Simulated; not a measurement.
# NaF11Ti2Cr, revPBE: a self-consistent calculation at fixed positions

Program: an electronic-structure code (development build), plane waves with its own PAW datasets. The cell is a known structure type with other elements put in, at an estimated volume. It was generated, and needn't be a real material.

## Input

Lengths are in Å, energies in eV and positions fractional. Keys for the starting density, mixing and convergence are left out.

```yaml
crystal:
  lattice:
    - [5.73029318, -1.97196684, 4.93317043]
    - [-0.79696376, 5.68510508, 0.0]
    - [-2.17240227, -1.97196684, 4.93317043]
  atoms:
    - { symbol: Na, position: [0.0, 0.0, 0.0] }
    - { symbol: F, position: [0.3479, 0.7396, 0.2608] }
    - { symbol: F, position: [0.6521, 0.2604, 0.7392] }
    - { symbol: F, position: [0.5, 0.5, 0.5] }
    - { symbol: F, position: [0.6985, 0.2033, 0.2204] }
    - { symbol: F, position: [0.3015, 0.7967, 0.7796] }
    - { symbol: Ti, position: [0.2313, 0.4993, 0.5007] }
    - { symbol: Ti, position: [0.7687, 0.5007, 0.4993] }
    - { symbol: Cr, position: [0.5, 0.0, 0.0] }
    - { symbol: F, position: [0.9998, 0.3344, 0.3351] }
    - { symbol: F, position: [0.0002, 0.6656, 0.6649] }
    - { symbol: F, position: [0.3011, 0.2207, 0.2026] }
    - { symbol: F, position: [0.6989, 0.7793, 0.7974] }
    - { symbol: F, position: [0.1098, 0.2662, 0.7336] }
    - { symbol: F, position: [0.8902, 0.7338, 0.2664] }
kpoints:
  mp_grid: { grid: [3, 4, 4], shift: [0.0, 0.5, 0.5] }
magnetization:
  spin_polarized: false
scf:
  occupations: { method: gaussian, width: 0.0215 }
  lower_state_search: "off"
hamiltonian:
  pseudopotentials: { kind: paw }
  xc: revpbe
basis:
  ecutwfc: 420
```

## Result

- Free energy: -18796.0762 eV per cell, -1253.0717 eV per atom (its zero depends on the PAW datasets)
- Energy extrapolated to zero smearing: -18796.0681 eV per cell
- Valence electrons: 124
- k-points at the start of the run: 24
- Spin: not polarised

Electrons near each atom are the smooth valence density's integral over a sphere (radii in Å: Na 1.40, F 0.96, Ti 1.40, Cr 1.40). The spheres may overlap, only waves up to 11 Å⁻¹ are summed, and the values aren't ionic charges.

| Atom | Electrons |
|---|---|
| Na 1 | 8.34 |
| F 2 | 6.68 |
| F 3 | 6.68 |
| F 4 | 6.70 |
| F 5 | 6.68 |
| F 6 | 6.68 |
| Ti 7 | 11.11 |
| Ti 8 | 11.11 |
| Cr 9 | 12.81 |
| F 10 | 6.70 |
| F 11 | 6.70 |
| F 12 | 6.68 |
| F 13 | 6.68 |
| F 14 | 6.68 |
| F 15 | 6.68 |

Long-wave Fourier components of the smooth valence density, as its integral over the cell times exp(-iG·r), in electrons:

| h k l | d, Å | Re | Im |
|---|---|---|---|
| 1 0 0 | 7.023 | -1.00 | 0.00 |
| 0 1 0 | 5.279 | -8.64 | 0.00 |
| 0 0 1 | 5.278 | -8.66 | 0.00 |
| 1 -1 0 | 4.934 | -10.4 | 0.00 |
| 1 0 1 | 4.933 | -10.4 | 0.00 |
| 1 -1 1 | 4.542 | -3.31 | 0.00 |
| 0 1 -1 | 4.140 | 54.0 | 0.00 |
| 1 1 0 | 3.747 | -5.63 | 0.00 |
| 1 0 -1 | 3.746 | -5.71 | 0.00 |
| 2 -1 1 | 3.555 | -2.90 | 0.00 |
| 2 0 0 | 3.512 | -0.91 | 0.00 |
| 0 1 1 | 3.426 | 35.0 | 0.00 |
| 2 -1 0 | 3.394 | 37.8 | 0.00 |
| 2 0 1 | 3.394 | 37.6 | 0.00 |

This state isn't known to be the ground state.
